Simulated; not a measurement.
# Sb3LaPd2, r2SCAN: a self-consistent calculation at fixed positions

Program: an electronic-structure code (development build), plane waves with its own PAW datasets. The cell is a known structure type with other elements put in, then strained and with its atoms displaced. It was generated, and needn't be a real material.

## Input

Lengths are in Å, energies in eV and positions fractional. Keys for the starting density, mixing and convergence are left out.

```yaml
crystal:
  lattice:
    - [5.834195, -0.01178, 0.003065]
    - [-2.9273, 5.045366, -0.017859]
    - [0.002407, -0.014807, 4.569563]
  atoms:
    - { symbol: Sb, position: [0.478823, 5.0e-05, 0.476495] }
    - { symbol: Sb, position: [0.5232, 0.515474, 0.504411] }
    - { symbol: Sb, position: [0.041286, 0.525875, 0.483524] }
    - { symbol: La, position: [0.020245, 0.981621, 0.941487] }
    - { symbol: Pd, position: [0.332223, 0.599332, 0.931994] }
    - { symbol: Pd, position: [0.673208, 0.34537, 0.985645] }
kpoints:
  mp_grid: { grid: [4, 4, 4], shift: [0.5, 0.5, 0.0] }
magnetization:
  spin_polarized: false
scf:
  occupations: { method: gaussian, width: 0.0199 }
  lower_state_search: "off"
hamiltonian:
  pseudopotentials: { kind: paw }
  xc: r2scan
basis:
  ecutwfc: 500
```

## Result

- Free energy: -39735.0814 eV per cell, -6622.5136 eV per atom (its zero depends on the PAW datasets)
- Energy extrapolated to zero smearing: -39735.0809 eV per cell
- Valence electrons: 92
- k-points at the start of the run: 32
- Spin: not polarised

Electrons near each atom are the smooth valence density's integral over a sphere (radii in Å: Sb 1.40, La 1.40, Pd 1.40). The spheres may overlap, only waves up to 11 Å⁻¹ are summed, and the values aren't ionic charges.

| Atom | Electrons |
|---|---|
| Sb 1 | 13.29 |
| Sb 2 | 13.38 |
| Sb 3 | 13.36 |
| La 4 | 8.15 |
| Pd 5 | 17.57 |
| Pd 6 | 17.37 |

Long-wave Fourier components of the smooth valence density, as its integral over the cell times exp(-iG·r), in electrons:

| h k l | d, Å | Re | Im |
|---|---|---|---|
| 1 -1 0 | 5.058 | -13.8 | -1.12 |
| 1 0 0 | 5.040 | -19.8 | -3.59 |
| 0 1 0 | 5.039 | -25.8 | 0.24 |
| 0 0 1 | 4.569 | -0.07 | 7.35 |
| 1 -1 1 | 3.398 | 2.72 | 3.34 |
| 0 1 -1 | 3.396 | -0.39 | -1.82 |
| 1 0 -1 | 3.389 | -0.79 | 4.19 |
| 1 -1 -1 | 3.384 | 10.5 | -3.23 |
| 1 0 1 | 3.381 | 5.87 | 1.68 |
| 0 1 1 | 3.374 | -4.86 | -9.70 |
| 2 -1 0 | 2.917 | 17.0 | 0.98 |
| 1 -2 0 | 2.917 | 13.7 | -9.62 |
| 1 1 0 | 2.906 | 17.1 | 3.72 |
| 2 -2 0 | 2.529 | 9.44 | 4.61 |

This state isn't known to be the ground state.
